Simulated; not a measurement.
# Pd2, PBE: a self-consistent calculation at fixed positions

Program: an electronic-structure code (development build), plane waves with its own PAW datasets. The system is an isolated atom, molecule or cluster in a periodic box.

## Input

Lengths are in Å, energies in eV and positions fractional. Keys for the starting density, mixing and convergence are left out.

```yaml
crystal:
  lattice:
    - [6.842016, 0.0, 0.0]
    - [0.0, 9.707097, 0.0]
    - [0.0, 0.0, 9.960829]
  atoms:
    - { symbol: Pd, position: [0.943834, 0.141123, 0.344367] }
    - { symbol: Pd, position: [0.008399, 0.794168, 0.157464] }
kpoints:
  mp_grid: { grid: [1, 1, 1], shift: [0.0, 0.0, 0.0] }
magnetization:
  spin_polarized: false
scf:
  occupations: { method: fermi_dirac }
  lower_state_search: "off"
hamiltonian:
  pseudopotentials: { kind: paw }
  xc: pbe
basis:
  ecutwfc: 420
```

## Result

- Free energy: -13938.6335 eV per cell, -6969.3167 eV per atom (its zero depends on the PAW datasets)
- Energy extrapolated to zero smearing: -13938.5049 eV per cell
- Valence electrons: 36
- k-points at the start of the run: 1
- Spin: not polarised

Electrons near each atom are the smooth valence density's integral over a sphere (radii in Å: Pd 1.40). The spheres may overlap, only waves up to 11 Å⁻¹ are summed, and the values aren't ionic charges.

| Atom | Electrons |
|---|---|
| Pd 1 | 16.92 |
| Pd 2 | 16.92 |

Long-wave Fourier components of the smooth valence density, as its integral over the cell times exp(-iG·r), in electrons:

| h k l | d, Å | Re | Im |
|---|---|---|---|
| 0 0 1 | 9.961 | -0.17 | -28.7 |
| 0 1 0 | 9.707 | 15.6 | 3.22 |
| 0 1 1 | 6.952 | -0.67 | 3.34 |
| 0 1 -1 | 6.952 | -6.00 | 28.3 |
| 1 0 0 | 6.842 | 31.8 | 4.81 |
| 1 0 1 | 5.640 | 4.21 | -29.0 |
| 1 0 -1 | 5.640 | -3.45 | 22.0 |
| 1 1 0 | 5.592 | 18.7 | 6.89 |
| 1 -1 0 | 5.592 | 8.68 | -0.46 |
| 0 0 2 | 4.980 | -11.8 | 0.14 |
| 1 1 1 | 4.876 | 1.01 | -2.79 |
| 1 1 -1 | 4.876 | -10.2 | 27.1 |
| 1 -1 1 | 4.876 | -1.36 | -23.0 |
| 1 -1 -1 | 4.876 | -0.43 | -9.13 |

This state isn't known to be the ground state.
